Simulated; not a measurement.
# Li4Ir4B4, r2SCAN: a self-consistent calculation at fixed positions

Program: an electronic-structure code (development build), plane waves with its own PAW datasets. The cell is strained, with displaced atoms. It was generated, and needn't be a real material.

## Input

Lengths are in Å, energies in eV and positions fractional. Keys for the starting density, mixing and convergence are left out.

```yaml
crystal:
  lattice:
    - [0.001341, 4.668295, 3.118533]
    - [-0.00092, -4.668043, 3.118154]
    - [5.335994, 0.001166, -3.117983]
  atoms:
    - { symbol: Li, position: [0.504832, 0.503308, 0.97135] }
    - { symbol: Li, position: [0.967178, 0.440353, 0.461415] }
    - { symbol: Li, position: [0.018606, 0.524814, 0.036182] }
    - { symbol: Li, position: [0.006041, 0.00536, 0.517805] }
    - { symbol: Ir, position: [0.493782, 0.219103, 0.489186] }
    - { symbol: Ir, position: [0.24001, 0.009336, 0.01324] }
    - { symbol: Ir, position: [0.471622, 0.715986, 0.477724] }
    - { symbol: Ir, position: [0.746132, 0.026834, 0.048611] }
    - { symbol: B, position: [0.183428, 0.316915, 0.260232] }
    - { symbol: B, position: [0.568704, 0.939745, 0.300621] }
    - { symbol: B, position: [0.825106, 0.716324, 0.762728] }
    - { symbol: B, position: [0.451793, 0.104553, 0.755824] }
kpoints:
  mp_grid: { grid: [4, 4, 4], shift: [0.0, 0.0, 0.0] }
magnetization:
  spin_polarized: false
scf:
  occupations: { method: fermi_dirac }
  lower_state_search: "off"
hamiltonian:
  pseudopotentials: { kind: paw }
  xc: r2scan
basis:
  ecutwfc: 500
```

## Result

- Free energy: -49245.6248 eV per cell, -4103.8021 eV per atom (its zero depends on the PAW datasets)
- Energy extrapolated to zero smearing: -49245.5968 eV per cell
- Valence electrons: 92
- k-points at the start of the run: 36
- Spin: not polarised

Electrons near each atom are the smooth valence density's integral over a sphere (radii in Å: Li 1.40, Ir 1.40, B 1.15). The spheres may overlap, only waves up to 11 Å⁻¹ are summed, and the values aren't ionic charges.

| Atom | Electrons |
|---|---|
| Li 1 | 2.94 |
| Li 2 | 3.14 |
| Li 3 | 2.92 |
| Li 4 | 2.94 |
| Ir 5 | 16.52 |
| Ir 6 | 16.29 |
| Ir 7 | 16.46 |
| Ir 8 | 16.20 |
| B 9 | 3.37 |
| B 10 | 3.54 |
| B 11 | 2.82 |
| B 12 | 2.94 |

Long-wave Fourier components of the smooth valence density, as its integral over the cell times exp(-iG·r), in electrons:

| h k l | d, Å | Re | Im |
|---|---|---|---|
| 0 0 1 | 5.336 | -1.13 | -8.79 |
| 1 -1 0 | 4.668 | -2.14 | 0.36 |
| 1 0 0 | 4.665 | -23.8 | -2.52 |
| 0 1 -1 | 4.665 | 23.0 | 2.28 |
| 0 1 0 | 4.664 | 24.5 | -4.03 |
| 1 0 -1 | 4.664 | 22.9 | 0.25 |
| 1 -1 1 | 3.514 | 9.54 | 0.79 |
| 1 -1 -1 | 3.513 | -7.55 | -4.14 |
| 1 1 -1 | 3.118 | -0.54 | -0.19 |
| 1 0 1 | 2.934 | 16.8 | 2.20 |
| 0 1 -2 | 2.934 | 15.3 | 5.55 |
| 0 1 1 | 2.933 | 13.7 | -3.61 |
| 1 0 -2 | 2.933 | -17.9 | 2.08 |
| 2 -1 0 | 2.695 | -16.0 | -3.47 |

This state isn't known to be the ground state.
